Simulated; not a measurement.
# SiCH5, PBE: a self-consistent calculation at fixed positions

Program: an electronic-structure code (development build), plane waves with its own PAW datasets. The system is an isolated atom, molecule or cluster in a periodic box.

## Input

Lengths are in Å, energies in eV and positions fractional. Keys for the starting density, mixing and convergence are left out.

```yaml
crystal:
  lattice:
    - [10.951734, 0.0, 0.0]
    - [0.0, 9.968492, 0.0]
    - [0.0, 0.0, 9.89228]
  atoms:
    - { symbol: Si, position: [0.442018352, 0.582090362, 0.505316583], spin: 1.0 }
    - { symbol: C, position: [0.58265906, 0.469713785, 0.535464977] }
    - { symbol: H, position: [0.42799178, 0.614221702, 0.363285037] }
    - { symbol: H, position: [0.340101235, 0.517296367, 0.554001874] }
    - { symbol: H, position: [0.570324507, 0.385778298, 0.474487853] }
    - { symbol: H, position: [0.659898765, 0.529444086, 0.508215985] }
    - { symbol: H, position: [0.588070002, 0.450824951, 0.636714963] }
kpoints:
  mp_grid: { grid: [1, 1, 1], shift: [0.0, 0.0, 0.0] }
magnetization:
  spin_polarized: true
scf:
  occupations: { method: fermi_dirac }
hamiltonian:
  pseudopotentials: { kind: paw }
  xc: pbe
basis:
  ecutwfc: 420
```

## Result

- Free energy: -964.9309 eV per cell, -137.8473 eV per atom (its zero depends on the PAW datasets)
- Energy extrapolated to zero smearing: -964.9308 eV per cell
- Valence electrons: 13
- k-points at the start of the run: 1
- Spin: collinear
- Total spin moment of the cell: about 1.0 μB

Electrons near each atom are the smooth valence density's integral over a sphere (radii in Å: Si 1.40, C 1.06, H 0.66). The spheres may overlap, only waves up to 11 Å⁻¹ are summed, and the values aren't ionic charges. The spin moments are the program's own, from other spheres that don't overlap.

| Atom | Electrons | Spin moment, μB |
|---|---|---|
| Si 1 | 3.87 | 0.04 |
| C 2 | 4.63 | 0.01 |
| H 3 | 0.74 | 0.01 |
| H 4 | 0.79 | 0.01 |
| H 5 | 0.93 | 0.01 |
| H 6 | 0.89 | 0.00 |
| H 7 | 0.96 | 0.00 |

Long-wave Fourier components of the smooth valence density, as its integral over the cell times exp(-iG·r), in electrons:

| h k l | d, Å | Re | Im |
|---|---|---|---|
| 1 0 0 | 10.952 | -10.3 | 1.06 |
| 0 1 0 | 9.969 | -11.1 | 1.05 |
| 0 0 1 | 9.892 | -11.3 | 1.18 |
| 1 1 0 | 7.372 | 10.3 | -2.03 |
| 1 -1 0 | 7.372 | 7.17 | -0.36 |
| 1 0 1 | 7.341 | 8.22 | -1.90 |
| 1 0 -1 | 7.341 | 9.73 | -0.27 |
| 0 1 1 | 7.022 | 10.4 | -2.00 |
| 0 1 -1 | 7.022 | 9.08 | 0.47 |
| 1 1 1 | 5.911 | -8.84 | 2.62 |
| 1 1 -1 | 5.911 | -9.01 | 0.89 |
| 1 -1 1 | 5.911 | -5.12 | 1.48 |
| 1 -1 -1 | 5.911 | -7.55 | -0.33 |
| 2 0 0 | 5.476 | 4.48 | -1.85 |

This state isn't known to be the ground state.
